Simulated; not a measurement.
# Te4Tm4, PBE +U: a self-consistent calculation at fixed positions

Program: an electronic-structure code (development build), plane waves with its own PAW datasets. The cell is strained, with displaced atoms. It was generated, and needn't be a real material.

## Input

Lengths are in Å, energies in eV and positions fractional. Keys for the starting density, mixing and convergence are left out.

```yaml
crystal:
  lattice:
    - [-6.22767, -0.023899, -0.003392]
    - [0.003392, -0.005644, 6.226559]
    - [3.13943, 6.248652, 3.109331]
  atoms:
    - { symbol: Te, position: [0.009527, 0.026178, 0.954255], spin: 0.0 }
    - { symbol: Te, position: [0.45826, 0.568265, 0.007049], spin: 0.0 }
    - { symbol: Te, position: [0.742676, 0.757801, 0.508029], spin: 0.0 }
    - { symbol: Te, position: [0.228306, 0.206492, 0.507651], spin: 0.0 }
    - { symbol: Tm, position: [0.738666, 0.303033, 0.481032], spin: 2.0 }
    - { symbol: Tm, position: [0.261477, 0.66476, 0.540717], spin: -2.0 }
    - { symbol: Tm, position: [0.982535, 0.525441, 0.97287], spin: 2.0 }
    - { symbol: Tm, position: [0.494474, 0.015059, 0.994843], spin: -2.0 }
kpoints:
  mp_grid: { grid: [3, 3, 3], shift: [0.5, 0.0, 0.5] }
magnetization:
  spin_polarized: true
scf:
  occupations: { method: fermi_dirac }
hamiltonian:
  pseudopotentials: { kind: paw }
  xc: pbe
  hubbard: { projectors: atomic, sites: [{ species: Tm, l: f, u_eff: 4.72 }] }
basis:
  ecutwfc: 420
```

## Result

- Free energy: -79575.4807 eV per cell, -9946.9351 eV per atom (its zero depends on the PAW datasets)
- Energy extrapolated to zero smearing: -79575.4721 eV per cell
- Valence electrons: 156
- k-points at the start of the run: 14
- Spin: collinear
- Total spin moment of the cell: about 0.0 μB

Electrons near each atom are the smooth valence density's integral over a sphere (radii in Å: Te 1.40, Tm 1.40). The spheres may overlap, only waves up to 11 Å⁻¹ are summed, and the values aren't ionic charges. The spin moments are the program's own, from other spheres that don't overlap.

| Atom | Electrons | Spin moment, μB |
|---|---|---|
| Te 1 | 14.29 | 0.00 |
| Te 2 | 14.36 | 0.00 |
| Te 3 | 14.32 | 0.00 |
| Te 4 | 14.28 | 0.00 |
| Tm 5 | 20.98 | 1.03 |
| Tm 6 | 20.91 | -1.02 |
| Tm 7 | 20.97 | 1.02 |
| Tm 8 | 21.00 | -1.02 |

Long-wave Fourier components of the smooth valence density, as the integral over the cell of the density times exp(-iG·r), in electrons:

| h k l | d, Å | Re | Im |
|---|---|---|---|
| 0 0 1 | 6.239 | -0.04 | 11.7 |
| 1 0 -1 | 5.589 | -6.01 | -10.5 |
| 0 1 0 | 5.575 | -11.3 | 3.46 |
| 0 1 1 | 5.567 | 6.84 | 6.47 |
| 1 0 0 | 5.555 | -1.31 | -2.70 |
| 1 -1 -1 | 4.406 | -4.94 | 0.49 |
| 1 1 0 | 4.401 | -2.05 | -4.08 |
| 1 1 -1 | 3.608 | -22.4 | -0.92 |
| 1 -1 -2 | 3.606 | -30.0 | 3.36 |
| 1 -1 0 | 3.592 | -23.3 | 3.87 |
| 1 1 1 | 3.585 | -26.2 | -1.04 |
| 1 0 -2 | 3.471 | 9.16 | -11.8 |
| 0 1 -1 | 3.462 | 16.9 | 5.57 |
| 0 1 2 | 3.456 | 2.17 | 6.00 |

This state isn't known to be the ground state. An open f shell has many self-consistent states, and a run often ends in a higher one.
